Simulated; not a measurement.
# Mn3GaC, r2SCAN: a self-consistent calculation at fixed positions

Program: an electronic-structure code (development build), plane waves with its own PAW datasets. The cell is a crystal's, with a point defect. It was generated, and needn't be a real material.

## Input

Lengths are in Å, energies in eV and positions fractional. Keys for the starting density, mixing and convergence are left out.

```yaml
crystal:
  lattice:
    - [4.0164, 0.088, -0.121804]
    - [0.088, 3.814531, 0.059102]
    - [-0.121804, 0.059102, 3.853891]
  atoms:
    - { symbol: Mn, position: [0.006046, 0.983112, 0.980733] }
    - { symbol: Mn, position: [0.994916, 0.500185, 0.474461] }
    - { symbol: Ga, position: [0.498091, 0.995831, 0.491845] }
    - { symbol: Mn, position: [0.492824, 0.488823, 0.989043] }
    - { symbol: C, position: [0.507894, 0.510329, 0.473622] }
kpoints:
  mp_grid: { grid: [5, 5, 5], shift: [0.5, 0.0, 0.5] }
magnetization:
  spin_polarized: false
scf:
  occupations: { method: fermi_dirac }
  lower_state_search: "off"
hamiltonian:
  pseudopotentials: { kind: paw }
  xc: r2scan
basis:
  ecutwfc: 500
```

## Result

- Free energy: -15749.1176 eV per cell, -3149.8235 eV per atom (its zero depends on the PAW datasets)
- Energy extrapolated to zero smearing: -15748.9656 eV per cell
- Valence electrons: 62
- k-points at the start of the run: 63
- Spin: not polarised

Electrons near each atom are the smooth valence density's integral over a sphere (radii in Å: Mn 1.40, Ga 1.40, C 1.06). The spheres may overlap, only waves up to 11 Å⁻¹ are summed, and the values aren't ionic charges.

| Atom | Electrons |
|---|---|
| Mn 1 | 14.38 |
| Mn 2 | 14.91 |
| Ga 3 | 12.78 |
| Mn 4 | 15.12 |
| C 5 | 4.26 |

Long-wave Fourier components of the smooth valence density, as its integral over the cell times exp(-iG·r), in electrons:

| h k l | d, Å | Re | Im |
|---|---|---|---|
| 1 0 0 | 4.007 | -1.25 | -0.60 |
| 0 0 1 | 3.847 | -1.11 | -0.65 |
| 0 1 0 | 3.810 | -4.59 | 0.89 |
| 1 0 -1 | 2.867 | 0.86 | -0.92 |
| 1 1 0 | 2.828 | 3.35 | 0.93 |
| 0 1 1 | 2.753 | 3.03 | 1.97 |
| 1 -1 0 | 2.699 | 3.14 | -1.83 |
| 1 0 1 | 2.692 | 1.10 | -1.38 |
| 0 1 -1 | 2.664 | 2.98 | -2.00 |
| 1 1 -1 | 2.300 | 31.6 | -0.76 |
| 1 -1 -1 | 2.281 | 31.0 | -4.32 |
| 1 1 1 | 2.257 | 30.6 | 5.29 |
| 1 -1 1 | 2.144 | 29.6 | 1.68 |
| 2 0 0 | 2.004 | 30.5 | 0.63 |

This state isn't known to be the ground state.
